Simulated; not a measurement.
# Tl2Ti4O2Er2Ge2, a composed functional: a self-consistent calculation at fixed positions

Program: an electronic-structure code (development build), plane waves with its own PAW datasets. The cell is a stack of two films. It was generated, and needn't be a real material.

## Input

Lengths are in Å, energies in eV and positions fractional. Keys for the starting density, mixing and convergence are left out.

```yaml
crystal:
  lattice:
    - [3.827281, -0.010977, -0.009792]
    - [0.010977, -3.905615, 0.111358]
    - [-0.039326, -0.447251, 15.914686]
  atoms:
    - { symbol: Tl, position: [0.524245, 0.284109, 0.386925] }
    - { symbol: Tl, position: [0.027629, 0.782527, 0.194668] }
    - { symbol: Ti, position: [0.047619, 0.27618, 0.060772] }
    - { symbol: Ti, position: [0.539548, 0.743719, 0.052604] }
    - { symbol: O, position: [0.548915, 0.33176, 0.198096] }
    - { symbol: O, position: [0.009421, 0.80405, 0.348502] }
    - { symbol: Er, position: [0.265179, 0.438311, 0.860801] }
    - { symbol: Er, position: [0.799003, 0.890749, 0.707375] }
    - { symbol: Ge, position: [0.279617, 0.379483, 0.667237] }
    - { symbol: Ge, position: [0.782389, 0.931145, 0.902651] }
    - { symbol: Ti, position: [0.283048, 0.930492, 0.544782] }
    - { symbol: Ti, position: [0.773243, 0.413573, 0.52334] }
kpoints:
  mp_grid: { grid: [5, 5, 2], shift: [0.5, 0.0, 0.0] }
magnetization:
  spin_polarized: false
scf:
  occupations: { method: fermi_dirac }
  lower_state_search: standard
hamiltonian:
  pseudopotentials: { kind: paw }
  xc: { exchange: r2scan, correlation: pbe }
basis:
  ecutwfc: 500
```

## Result

- Free energy: -66857.0491 eV per cell, -5571.4208 eV per atom (its zero depends on the PAW datasets)
- Energy extrapolated to zero smearing: -66856.5598 eV per cell
- Valence electrons: 158
- k-points at the start of the run: 26
- Spin: not polarised

Electrons near each atom are the smooth valence density's integral over a sphere (radii in Å: Tl 1.40, Ti 1.40, O 0.95, Er 1.40, Ge 1.40). The spheres may overlap, only waves up to 11 Å⁻¹ are summed, and the values aren't ionic charges.

| Atom | Electrons |
|---|---|
| Tl 1 | 11.21 |
| Tl 2 | 11.23 |
| Ti 3 | 10.80 |
| Ti 4 | 10.85 |
| O 5 | 5.45 |
| O 6 | 5.44 |
| Er 7 | 20.05 |
| Er 8 | 20.08 |
| Ge 9 | 13.30 |
| Ge 10 | 13.19 |
| Ti 11 | 10.84 |
| Ti 12 | 10.93 |

Long-wave Fourier components of the smooth valence density, as its integral over the cell times exp(-iG·r), in electrons:

| h k l | d, Å | Re | Im |
|---|---|---|---|
| 0 0 1 | 15.895 | 4.82 | 23.4 |
| 0 0 2 | 7.948 | -0.58 | -6.69 |
| 0 0 3 | 5.298 | -2.29 | 0.44 |
| 0 0 4 | 3.974 | -17.8 | 8.77 |
| 0 1 0 | 3.901 | -2.63 | 0.97 |
| 0 1 1 | 3.839 | -2.69 | 8.58 |
| 1 0 0 | 3.827 | 3.18 | 0.09 |
| 0 1 -1 | 3.740 | -2.80 | 5.19 |
| 1 0 -1 | 3.725 | 3.27 | -2.63 |
| 1 0 1 | 3.716 | 7.47 | -1.55 |
| 0 1 2 | 3.583 | 3.95 | -14.1 |
| 1 0 -2 | 3.455 | -9.49 | 5.15 |
| 1 0 2 | 3.441 | -6.89 | -5.86 |
| 0 1 -2 | 3.426 | -8.82 | -2.53 |

This state isn't known to be the ground state.
